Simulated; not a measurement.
# SnTbRh2, r2SCAN: a self-consistent calculation at fixed positions

Program: an electronic-structure code (development build), plane waves with its own PAW datasets. The cell is a known structure type with other elements put in, then strained and with its atoms displaced. It was generated, and needn't be a real material.

## Input

Lengths are in Å, energies in eV and positions fractional. Keys for the starting density, mixing and convergence are left out.

```yaml
crystal:
  lattice:
    - [0.043787, 3.359905, 3.385341]
    - [3.3826, -0.02472, 3.453848]
    - [3.354026, 3.399837, 0.003854]
  atoms:
    - { symbol: Sn, position: [0.495448, 0.498387, 0.525275] }
    - { symbol: Tb, position: [0.911345, 0.004516, 0.033711] }
    - { symbol: Rh, position: [0.231564, 0.275258, 0.295251] }
    - { symbol: Rh, position: [0.696097, 0.791252, 0.744723] }
kpoints:
  mp_grid: { grid: [5, 5, 5], shift: [0.5, 0.0, 0.0] }
magnetization:
  spin_polarized: false
scf:
  occupations: { method: fermi_dirac }
  lower_state_search: standard
hamiltonian:
  pseudopotentials: { kind: paw }
  xc: r2scan
basis:
  ecutwfc: 500
```

## Result

- Free energy: -28822.8950 eV per cell, -7205.7238 eV per atom (its zero depends on the PAW datasets)
- Energy extrapolated to zero smearing: -28822.8149 eV per cell
- Valence electrons: 67
- k-points at the start of the run: 63
- Spin: not polarised

Electrons near each atom are the smooth valence density's integral over a sphere (radii in Å: Sn 1.40, Tb 1.40, Rh 1.40). The spheres may overlap, only waves up to 11 Å⁻¹ are summed, and the values aren't ionic charges.

| Atom | Electrons |
|---|---|
| Sn 1 | 12.30 |
| Tb 2 | 16.99 |
| Rh 3 | 16.25 |
| Rh 4 | 16.23 |

Long-wave Fourier components of the smooth valence density, as the integral over the cell of the density times exp(-iG·r), in electrons:

| h k l | d, Å | Re | Im |
|---|---|---|---|
| 0 1 0 | 3.955 | 5.19 | -0.76 |
| 1 1 1 | 3.918 | 8.90 | 4.89 |
| 0 0 1 | 3.911 | -0.36 | -0.82 |
| 1 0 0 | 3.850 | -0.99 | 6.30 |
| 1 1 0 | 3.417 | -3.71 | 6.36 |
| 1 0 1 | 3.392 | -1.85 | 0.80 |
| 0 1 1 | 3.346 | -1.02 | 3.35 |
| 0 1 -1 | 2.430 | 32.9 | 1.42 |
| 1 2 1 | 2.417 | 31.9 | -3.32 |
| 1 1 2 | 2.388 | 31.0 | -4.45 |
| 2 1 1 | 2.385 | 28.4 | 8.53 |
| 1 -1 0 | 2.376 | 29.4 | 12.4 |
| 1 0 -1 | 2.365 | 28.7 | 13.4 |
| 1 2 0 | 2.077 | 1.77 | 3.58 |

This state isn't known to be the ground state. Spin polarisation was switched off, and a magnetic state may lie much lower.
